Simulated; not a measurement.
# Pt2Sn2Y2, r2SCAN0: a self-consistent calculation at fixed positions

Program: an electronic-structure code (development build), plane waves with its own PAW datasets. The cell is a known structure type with other elements put in, then strained and with its atoms displaced. It was generated, and needn't be a real material.

## Input

Lengths are in Å, energies in eV and positions fractional. Keys for the starting density, mixing and convergence are left out.

```yaml
crystal:
  lattice:
    - [-2.238323, 3.55848, 3.87706]
    - [4.484766, 0.007465, -0.002114]
    - [2.250092, 3.556864, -3.868768]
  atoms:
    - { symbol: Pt, position: [0.889932, 0.695471, 0.53527] }
    - { symbol: Pt, position: [0.459562, 0.668611, 0.098794] }
    - { symbol: Sn, position: [0.304812, 0.989642, 0.28554] }
    - { symbol: Sn, position: [0.712328, 0.989859, 0.68286] }
    - { symbol: "Y", position: [0.30288, 0.316877, 0.685234] }
    - { symbol: "Y", position: [0.887694, 0.377083, 0.113273] }
kpoints:
  mp_grid: { grid: [2, 3, 2], shift: [0, 0, 0] }
magnetization:
  spin_polarized: false
scf:
  occupations: { method: fermi_dirac }
hamiltonian:
  pseudopotentials: { kind: paw }
  xc: r2scan0
basis:
  ecutwfc: 500
```

## Result

The hybrid ran on the mesh above. Its free energy and density were then corrected to a 4×5×4 mesh, by adding the change that an r2SCAN run showed between the two meshes.

- Free energy: -44869.0232 eV per cell, -7478.1705 eV per atom (its zero depends on the PAW datasets)
- Valence electrons: 86
- k-points at the start of the run: 8
- Spin: not polarised

Electrons near each atom are the smooth valence density's integral over a sphere (radii in Å: Pt 1.40, Sn 1.40, Y 1.40). The spheres may overlap, only waves up to 11 Å⁻¹ are summed, and the values aren't ionic charges.

| Atom | Electrons |
|---|---|
| Pt 1 | 17.28 |
| Pt 2 | 17.22 |
| Sn 3 | 12.65 |
| Sn 4 | 12.71 |
| Y 5 | 8.85 |
| Y 6 | 8.81 |

Long-wave Fourier components of the smooth valence density, as the integral over the cell of the density times exp(-iG·r), in electrons:

| h k l | d, Å | Re | Im |
|---|---|---|---|
| 1 0 0 | 5.245 | -6.00 | 3.76 |
| 0 0 1 | 5.233 | -6.73 | -4.01 |
| 1 -1 -1 | 3.882 | -0.12 | 8.98 |
| 0 1 0 | 3.879 | 1.19 | 14.6 |
| 1 0 -1 | 3.872 | -1.10 | -12.6 |
| 0 1 1 | 3.800 | -3.14 | -1.47 |
| 1 -1 0 | 3.788 | 2.21 | 2.04 |
| 1 0 1 | 3.558 | -25.9 | -1.46 |
| 1 1 0 | 2.712 | -9.59 | -3.50 |
| 1 -1 -2 | 2.711 | -10.5 | -1.22 |
| 2 -1 -1 | 2.711 | -12.0 | -5.66 |
| 0 1 -1 | 2.705 | -11.8 | -5.12 |
| 1 1 1 | 2.627 | -8.20 | -24.3 |
| 0 1 2 | 2.625 | -9.06 | 20.2 |

This state isn't known to be the ground state.
